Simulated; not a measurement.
# Al2Zr6, a composed functional: a self-consistent calculation at fixed positions

Program: an electronic-structure code (development build), plane waves with its own PAW datasets. The cell is a crystal's, with a point defect. It was generated, and needn't be a real material.

## Input

Lengths are in Å, energies in eV and positions fractional. Keys for the starting density, mixing and convergence are left out.

```yaml
crystal:
  lattice:
    - [8.957143, -0.179434, 0.180472]
    - [-0.089717, 4.471041, -0.107064]
    - [0.090236, -0.107064, 4.420949]
  atoms:
    - { symbol: Al, position: [0.004356, 0.015412, 0.02108] }
    - { symbol: Zr, position: [0.496485, 0.015983, 0.009017] }
    - { symbol: Zr, position: [0.990612, 0.488333, 0.524243] }
    - { symbol: Zr, position: [0.486136, 0.502093, 0.507815] }
    - { symbol: Zr, position: [0.253955, 0.012361, 0.485506] }
    - { symbol: Zr, position: [0.742395, 0.960138, 0.486852] }
    - { symbol: Al, position: [0.265972, 0.508394, 0.989424] }
    - { symbol: Zr, position: [0.746365, 0.505337, 0.00619] }
kpoints:
  mp_grid: { grid: [2, 4, 4], shift: [0.0, 0.0, 0.0] }
magnetization:
  spin_polarized: false
scf:
  occupations: { method: fermi_dirac }
  lower_state_search: "off"
hamiltonian:
  pseudopotentials: { kind: paw }
  xc: { exchange: { pbe: 0.84, slater: 0.16 }, correlation: lda }
basis:
  ecutwfc: 420
```

## Result

- Free energy: -26315.5253 eV per cell, -3289.4407 eV per atom (its zero depends on the PAW datasets)
- Energy extrapolated to zero smearing: -26315.3803 eV per cell
- Valence electrons: 78
- k-points at the start of the run: 20
- Spin: not polarised

Electrons near each atom are the smooth valence density's integral over a sphere (radii in Å: Al 1.40, Zr 1.40). The spheres may overlap, only waves up to 11 Å⁻¹ are summed, and the values aren't ionic charges.

| Atom | Electrons |
|---|---|
| Al 1 | 2.01 |
| Zr 2 | 10.18 |
| Zr 3 | 10.02 |
| Zr 4 | 10.19 |
| Zr 5 | 10.07 |
| Zr 6 | 10.15 |
| Al 7 | 2.08 |
| Zr 8 | 10.16 |

Long-wave Fourier components of the smooth valence density, as its integral over the cell times exp(-iG·r), in electrons:

| h k l | d, Å | Re | Im |
|---|---|---|---|
| 1 0 0 | 8.947 | -9.73 | 7.82 |
| 2 0 0 | 4.473 | -0.11 | 2.35 |
| 0 1 0 | 4.465 | -0.31 | 0.30 |
| 0 0 1 | 4.415 | -13.8 | -0.70 |
| 1 -1 0 | 4.058 | -4.07 | -6.75 |
| 1 0 1 | 4.022 | -5.97 | 7.76 |
| 1 1 0 | 3.934 | -9.46 | -6.86 |
| 1 0 -1 | 3.899 | -6.44 | 5.42 |
| 2 -1 0 | 3.223 | -11.2 | 0.68 |
| 0 1 -1 | 3.216 | 0.02 | 1.48 |
| 2 0 1 | 3.205 | -0.05 | 0.62 |
| 2 1 0 | 3.101 | -10.4 | -4.04 |
| 2 0 -1 | 3.082 | 0.35 | -3.46 |
| 1 -1 1 | 3.082 | -7.13 | -7.26 |

This state isn't known to be the ground state.
